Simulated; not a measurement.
# TeLi2, PBE: a self-consistent calculation at fixed positions

Program: an electronic-structure code (development build), plane waves with its own PAW datasets. The cell is strained, with displaced atoms. It was generated, and needn't be a real material.

## Input

Lengths are in Å, energies in eV and positions fractional. Keys for the starting density, mixing and convergence are left out.

```yaml
crystal:
  lattice:
    - [-0.003349, 3.241649, 3.247015]
    - [3.269962, -0.00363, 3.247296]
    - [3.221174, 3.193142, 0.045158]
  atoms:
    - { symbol: Te, position: [0.047192, 0.985985, 0.007948] }
    - { symbol: Li, position: [0.293673, 0.299558, 0.191156] }
    - { symbol: Li, position: [0.708576, 0.859934, 0.726853] }
kpoints:
  mp_grid: { grid: [5, 5, 5], shift: [0.0, 0.5, 0.5] }
magnetization:
  spin_polarized: false
scf:
  occupations: { method: fermi_dirac }
  lower_state_search: "off"
hamiltonian:
  pseudopotentials: { kind: paw }
  xc: pbe
basis:
  ecutwfc: 420
```

## Result

- Free energy: -7392.2299 eV per cell, -2464.0766 eV per atom (its zero depends on the PAW datasets)
- Energy extrapolated to zero smearing: -7392.2299 eV per cell
- Valence electrons: 22
- k-points at the start of the run: 63
- Spin: not polarised

Electrons near each atom are the smooth valence density's integral over a sphere (radii in Å: Te 1.40, Li 1.40). The spheres may overlap, only waves up to 11 Å⁻¹ are summed, and the values aren't ionic charges.

| Atom | Electrons |
|---|---|
| Te 1 | 14.28 |
| Li 2 | 2.68 |
| Li 3 | 2.74 |

Long-wave Fourier components of the smooth valence density, as the integral over the cell of the density times exp(-iG·r), in electrons:

| h k l | d, Å | Re | Im |
|---|---|---|---|
| 1 0 0 | 3.750 | 9.65 | -3.30 |
| 0 1 0 | 3.750 | 11.9 | 0.64 |
| 1 1 1 | 3.744 | 10.7 | -2.83 |
| 0 0 1 | 3.675 | 11.5 | -0.45 |
| 0 1 1 | 3.247 | 6.55 | 1.28 |
| 1 1 0 | 3.224 | 6.50 | -0.23 |
| 1 0 1 | 3.219 | 5.78 | -4.36 |
| 1 -1 0 | 2.305 | 9.08 | -1.27 |
| 1 2 1 | 2.304 | 9.27 | -3.36 |
| 2 1 1 | 2.294 | 8.98 | -4.50 |
| 1 0 -1 | 2.272 | 9.58 | -2.49 |
| 1 1 2 | 2.267 | 9.79 | -2.08 |
| 0 1 -1 | 2.262 | 9.19 | -1.26 |
| 0 2 1 | 1.969 | 4.68 | 1.67 |

This state isn't known to be the ground state.
